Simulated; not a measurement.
# As2Rh2La2, PBE0: a self-consistent calculation at fixed positions

Program: an electronic-structure code (development build), plane waves with its own PAW datasets. The cell matches entry 1532308 of the Crystallography Open Database, at 0.968 times its volume per atom.

## Input

Lengths are in Å, energies in eV and positions fractional. Keys for the starting density, mixing and convergence are left out.

```yaml
crystal:
  lattice:
    - [-2.07100567, 2.07100567, 7.39468228]
    - [2.07100567, -2.07100567, 7.39468228]
    - [2.07100567, 2.07100567, -7.39468228]
  atoms:
    - { symbol: As, position: [0.0, 0.0, 0.0] }
    - { symbol: As, position: [0.75, 0.25, 0.5] }
    - { symbol: Rh, position: [0.16511, 0.16511, 0.0] }
    - { symbol: Rh, position: [0.91511, 0.41511, 0.5] }
    - { symbol: La, position: [0.5808, 0.5808, 0.0] }
    - { symbol: La, position: [0.3308, 0.8308, 0.5] }
kpoints:
  mp_grid: { grid: [3, 3, 4], shift: [0, 0, 0] }
magnetization:
  spin_polarized: false
scf:
  occupations: { method: fermi_dirac }
hamiltonian:
  pseudopotentials: { kind: paw }
  xc: pbe0
basis:
  ecutwfc: 420
```

## Result

The hybrid ran on the mesh above. Its free energy and density were then corrected to a 5×5×6 mesh, by adding the change that a PBE run showed between the two meshes.

- Free energy: -35037.5383 eV per cell, -5839.5897 eV per atom (its zero depends on the PAW datasets)
- Valence electrons: 86
- k-points at the start of the run: 14
- Spin: not polarised

Electrons near each atom are the smooth valence density's integral over a sphere (radii in Å: As 1.40, Rh 1.40, La 1.40). The spheres may overlap, only waves up to 11 Å⁻¹ are summed, and the values aren't ionic charges.

| Atom | Electrons |
|---|---|
| As 1 | 14.47 |
| As 2 | 14.47 |
| Rh 3 | 16.57 |
| Rh 4 | 16.57 |
| La 5 | 8.19 |
| La 6 | 8.19 |

Long-wave Fourier components of the smooth valence density, as its integral over the cell times exp(-iG·r), in electrons:

| h k l | d, Å | Re | Im |
|---|---|---|---|
| 0 1 0 | 3.989 | 4.92 | -21.6 |
| 0 1 -1 | 3.989 | 21.6 | 4.92 |
| 1 0 0 | 3.989 | 21.6 | 4.92 |
| 1 0 -1 | 3.989 | 4.92 | -21.6 |
| 2 2 -2 | 3.697 | 4.63 | 11.5 |
| 1 2 -2 | 3.171 | 2.93 | 5.07 |
| 1 2 -1 | 3.171 | -5.06 | 2.93 |
| 2 1 -2 | 3.171 | -5.07 | 2.93 |
| 2 1 -1 | 3.171 | 2.93 | 5.06 |
| 0 2 -1 | 2.723 | 12.7 | -22.9 |
| 1 1 0 | 2.723 | 12.7 | -22.9 |
| 1 1 -2 | 2.723 | 12.7 | -22.9 |
| 2 0 -1 | 2.723 | 12.7 | -22.9 |
| 2 3 -3 | 2.407 | 5.47 | 23.5 |

This state isn't known to be the ground state.
